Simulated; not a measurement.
# CuNH3Br3, LC-ωPBE: a self-consistent calculation at fixed positions

Program: an electronic-structure code (development build), plane waves with its own PAW datasets. The system is an isolated atom, molecule or cluster in a periodic box.

## Input

Lengths are in Å, energies in eV and positions fractional. Keys for the starting density, mixing and convergence are left out.

```yaml
crystal:
  lattice:
    - [15.904112, 0.0, 0.0]
    - [0.0, 15.904112, 0.0]
    - [0.0, 0.0, 15.904112]
  atoms:
    - { symbol: Cu, position: [0.5, 0.5, 0.5] }
    - { symbol: "N", position: [0.616337068, 0.5, 0.5] }
    - { symbol: H, position: [0.639425437, 0.5, 0.559834298] }
    - { symbol: H, position: [0.639425437, 0.448181978, 0.470082851] }
    - { symbol: H, position: [0.639425437, 0.551818022, 0.470082851] }
    - { symbol: Br, position: [0.5, 0.645787164, 0.5] }
    - { symbol: Br, position: [0.354212836, 0.5, 0.5] }
    - { symbol: Br, position: [0.5, 0.354212836, 0.5] }
kpoints:
  mp_grid: { grid: [1, 1, 1], shift: [0, 0, 0] }
magnetization:
  spin_polarized: false
scf:
  occupations: { method: gaussian, width: 0.0713 }
hamiltonian:
  pseudopotentials: { kind: paw }
  xc: lc_wpbe
basis:
  ecutwfc: 420
```

## Result

- Free energy: -15412.1307 eV per cell, -1926.5163 eV per atom (its zero depends on the PAW datasets)
- Valence electrons: 48
- k-points at the start of the run: 1
- Spin: not polarised

Electrons near each atom are the smooth valence density's integral over a sphere (radii in Å: Cu 1.40, N 1.02, H 0.66, Br 1.40). The spheres may overlap, only waves up to 11 Å⁻¹ are summed, and the values aren't ionic charges.

| Atom | Electrons |
|---|---|
| Cu 1 | 18.98 |
| N 2 | 5.56 |
| H 3 | 0.94 |
| H 4 | 0.95 |
| H 5 | 0.95 |
| Br 6 | 6.06 |
| Br 7 | 6.02 |
| Br 8 | 6.06 |

Long-wave Fourier components of the smooth valence density, as its integral over the cell times exp(-iG·r), in electrons:

| h k l | d, Å | Re | Im |
|---|---|---|---|
| 0 0 1 | 15.904 | -46.9 | -0.01 |
| 0 1 0 | 15.904 | -41.4 | 0.00 |
| 1 0 0 | 15.904 | -42.1 | -0.25 |
| 0 1 1 | 11.246 | 40.5 | -0.01 |
| 0 1 -1 | 11.246 | 40.5 | 0.01 |
| 1 0 1 | 11.246 | 41.2 | 0.20 |
| 1 0 -1 | 11.246 | 41.2 | 0.19 |
| 1 1 0 | 11.246 | 35.9 | 0.22 |
| 1 -1 0 | 11.246 | 35.9 | 0.22 |
| 1 1 1 | 9.182 | -35.2 | -0.16 |
| 1 1 -1 | 9.182 | -35.2 | -0.17 |
| 1 -1 1 | 9.182 | -35.2 | -0.16 |
| 1 -1 -1 | 9.182 | -35.2 | -0.17 |
| 0 0 2 | 7.952 | 43.7 | 0.04 |

This state isn't known to be the ground state.
